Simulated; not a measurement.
# F6TlNa2, r2SCAN: a self-consistent calculation at fixed positions

Program: an electronic-structure code (development build), plane waves with its own PAW datasets. The cell is a known structure type with other elements put in, then strained and with its atoms displaced. It was generated, and needn't be a real material.

## Input

Lengths are in Å, energies in eV and positions fractional. Keys for the starting density, mixing and convergence are left out.

```yaml
crystal:
  lattice:
    - [5.429016, -0.019703, -0.068345]
    - [-2.731571, 4.833344, 0.035331]
    - [-0.055055, 0.001078, 4.757259]
  atoms:
    - { symbol: F, position: [0.162207, 0.850164, 0.241265] }
    - { symbol: F, position: [0.148133, 0.29432, 0.253131] }
    - { symbol: F, position: [0.674666, 0.840967, 0.249222] }
    - { symbol: F, position: [0.856606, 0.135258, 0.73412] }
    - { symbol: F, position: [0.308699, 0.166542, 0.800063] }
    - { symbol: F, position: [0.852166, 0.704065, 0.749316] }
    - { symbol: Tl, position: [0.989386, 0.011592, 0.990211] }
    - { symbol: Na, position: [0.318716, 0.719057, 0.748802] }
    - { symbol: Na, position: [0.669677, 0.289227, 0.26502] }
kpoints:
  mp_grid: { grid: [4, 4, 4], shift: [0.5, 0.0, 0.0] }
magnetization:
  spin_polarized: false
scf:
  occupations: { method: fermi_dirac }
  lower_state_search: "off"
hamiltonian:
  pseudopotentials: { kind: paw }
  xc: r2scan
basis:
  ecutwfc: 500
```

## Result

- Free energy: -19289.2482 eV per cell, -2143.2498 eV per atom (its zero depends on the PAW datasets)
- Energy extrapolated to zero smearing: -19289.1560 eV per cell
- Valence electrons: 73
- k-points at the start of the run: 32
- Spin: not polarised

Electrons near each atom are the smooth valence density's integral over a sphere (radii in Å: F 0.96, Tl 1.40, Na 1.40). The spheres may overlap, only waves up to 11 Å⁻¹ are summed, and the values aren't ionic charges.

| Atom | Electrons |
|---|---|
| F 1 | 6.75 |
| F 2 | 6.81 |
| F 3 | 6.75 |
| F 4 | 6.94 |
| F 5 | 6.88 |
| F 6 | 6.80 |
| Tl 7 | 13.58 |
| Na 8 | 8.12 |
| Na 9 | 8.11 |

Long-wave Fourier components of the smooth valence density, as its integral over the cell times exp(-iG·r), in electrons:

| h k l | d, Å | Re | Im |
|---|---|---|---|
| 0 1 0 | 4.823 | 17.4 | -0.34 |
| 0 0 1 | 4.756 | 10.3 | 0.18 |
| 1 -1 0 | 4.745 | 9.17 | 1.43 |
| 1 0 0 | 4.716 | 12.4 | -0.35 |
| 1 -1 -1 | 3.396 | 10.2 | -2.41 |
| 0 1 1 | 3.387 | 2.61 | 0.04 |
| 0 1 -1 | 3.386 | 14.4 | -1.45 |
| 1 0 -1 | 3.384 | 3.17 | -4.45 |
| 1 -1 1 | 3.324 | 7.80 | 0.69 |
| 1 0 1 | 3.314 | 10.6 | -0.23 |
| 1 -2 0 | 2.775 | 7.18 | 4.86 |
| 1 1 0 | 2.758 | 8.88 | -0.36 |
| 2 -1 0 | 2.714 | 8.09 | 2.66 |
| 0 2 0 | 2.412 | -20.1 | -0.30 |

This state isn't known to be the ground state.
